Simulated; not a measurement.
# Ti2S2Fe2O2, PBE +U with spin-orbit coupling: a self-consistent calculation at fixed positions

Program: an electronic-structure code (development build), plane waves with its own PAW datasets. The cell is a known structure type with other elements put in, at an estimated volume. It was generated, and needn't be a real material.

## Input

Lengths are in Å, energies in eV and positions fractional. Keys for the starting density, mixing and convergence are left out.

```yaml
crystal:
  lattice:
    - [3.875272, 0.0, 0.0]
    - [0.0, 3.875272, 0.0]
    - [0.0, 0.0, 8.765727]
  atoms:
    - { symbol: Ti, position: [0.75, 0.25, 0.5], spin: 1, spin_axis: [0.12299, -0.98826, -0.09065] }
    - { symbol: Ti, position: [0.25, 0.75, 0.5], spin: 1, spin_axis: [0.12299, -0.98826, -0.09065] }
    - { symbol: S, position: [0.25, 0.25, 0.3442] }
    - { symbol: S, position: [0.75, 0.75, 0.6558] }
    - { symbol: Fe, position: [0.25, 0.75, 0.0], spin: 4, spin_axis: [0.12299, -0.98826, -0.09065] }
    - { symbol: Fe, position: [0.75, 0.25, 0.0], spin: 4, spin_axis: [0.12299, -0.98826, -0.09065] }
    - { symbol: O, position: [0.25, 0.25, 0.9256] }
    - { symbol: O, position: [0.75, 0.75, 0.0744] }
kpoints:
  mp_grid: { grid: [5, 5, 2], shift: [0.0, 0.0, 0.5] }
magnetization:
  noncollinear: true
  spin_orbit: true
scf:
  occupations: { method: fermi_dirac, width: 0.0891 }
hamiltonian:
  pseudopotentials: { kind: paw_fr }
  xc: pbe
  hubbard:
    sites:
      - { species: Fe, l: d, u_eff: 3.87 }
      - { species: Ti, l: d, u_eff: 3.53 }
    projectors: all-electron-ortho-atomic
basis:
  ecutwfc: 420
```

## Result

- Free energy: -16892.7542 eV per cell, -2111.5943 eV per atom (its zero depends on the PAW datasets)
- Energy extrapolated to zero smearing: -16892.7509 eV per cell
- Valence electrons: 80
- k-points at the start of the run: 50 (the crystal's symmetry wasn't imposed)
- Spin: spinor wavefunctions
- Total spin moment of the cell: about (0.0, 0.0, 0.0) μB

Electrons near each atom are the smooth valence density's integral over a sphere (radii in Å: Ti 1.40, S 1.32, Fe 1.40, O 0.95). The spheres may overlap, only waves up to 11 Å⁻¹ are summed, and the values aren't ionic charges. The spin moments are the program's own, under a smooth weight round each atom that overlaps its neighbours', so an atom can show some of a neighbour's spin and they needn't add up to the total.

| Atom | Electrons | Spin moment (x, y, z), μB |
|---|---|---|
| Ti 1 | 11.36 | 1.06, 0.36, 0.01 |
| Ti 2 | 11.36 | -1.06, -0.36, -0.01 |
| S 3 | 5.64 | 0.00, 0.00, 0.00 |
| S 4 | 5.64 | 0.00, 0.00, 0.00 |
| Fe 5 | 15.55 | 3.16, 1.20, 0.00 |
| Fe 6 | 15.55 | -3.16, -1.20, 0.00 |
| O 7 | 5.70 | 0.00, 0.00, 0.00 |
| O 8 | 5.70 | 0.00, 0.00, 0.00 |

Eigenvalues of the Hubbard occupation matrices (spin and orbital together):

- Ti 1 3d: 0.08 0.14 0.14 0.14 0.15 0.15 0.17 0.20 0.83 0.92
- Ti 2 3d: 0.08 0.14 0.14 0.14 0.15 0.15 0.17 0.20 0.83 0.92
- Fe 5 3d: 0.05 0.05 0.08 0.17 0.96 0.99 0.99 0.99 0.99 0.99
- Fe 6 3d: 0.05 0.05 0.08 0.17 0.96 0.99 0.99 0.99 0.99 0.99

Long-wave Fourier components of the smooth valence density, as its integral over the cell times exp(-iG·r), in electrons:

| h k l | d, Å | Re | Im |
|---|---|---|---|
| 0 0 1 | 8.766 | 12.4 | 0.00 |
| 0 0 2 | 4.383 | 48.1 | 0.00 |
| 0 1 1 | 3.544 | -1.18 | 0.00 |
| 0 1 -1 | 3.544 | 1.18 | 0.00 |
| 1 0 1 | 3.544 | -1.18 | 0.00 |
| 1 0 -1 | 3.544 | 1.18 | 0.00 |
| 0 0 3 | 2.922 | 13.9 | 0.00 |
| 0 1 2 | 2.903 | 12.0 | 0.00 |
| 0 1 -2 | 2.903 | -12.0 | 0.00 |
| 1 0 2 | 2.903 | 12.0 | 0.00 |
| 1 0 -2 | 2.903 | -12.0 | 0.00 |
| 1 1 0 | 2.740 | 22.3 | 0.00 |
| 1 -1 0 | 2.740 | -22.3 | 0.00 |
| 1 1 1 | 2.615 | 2.77 | 0.00 |

This state isn't known to be the ground state.
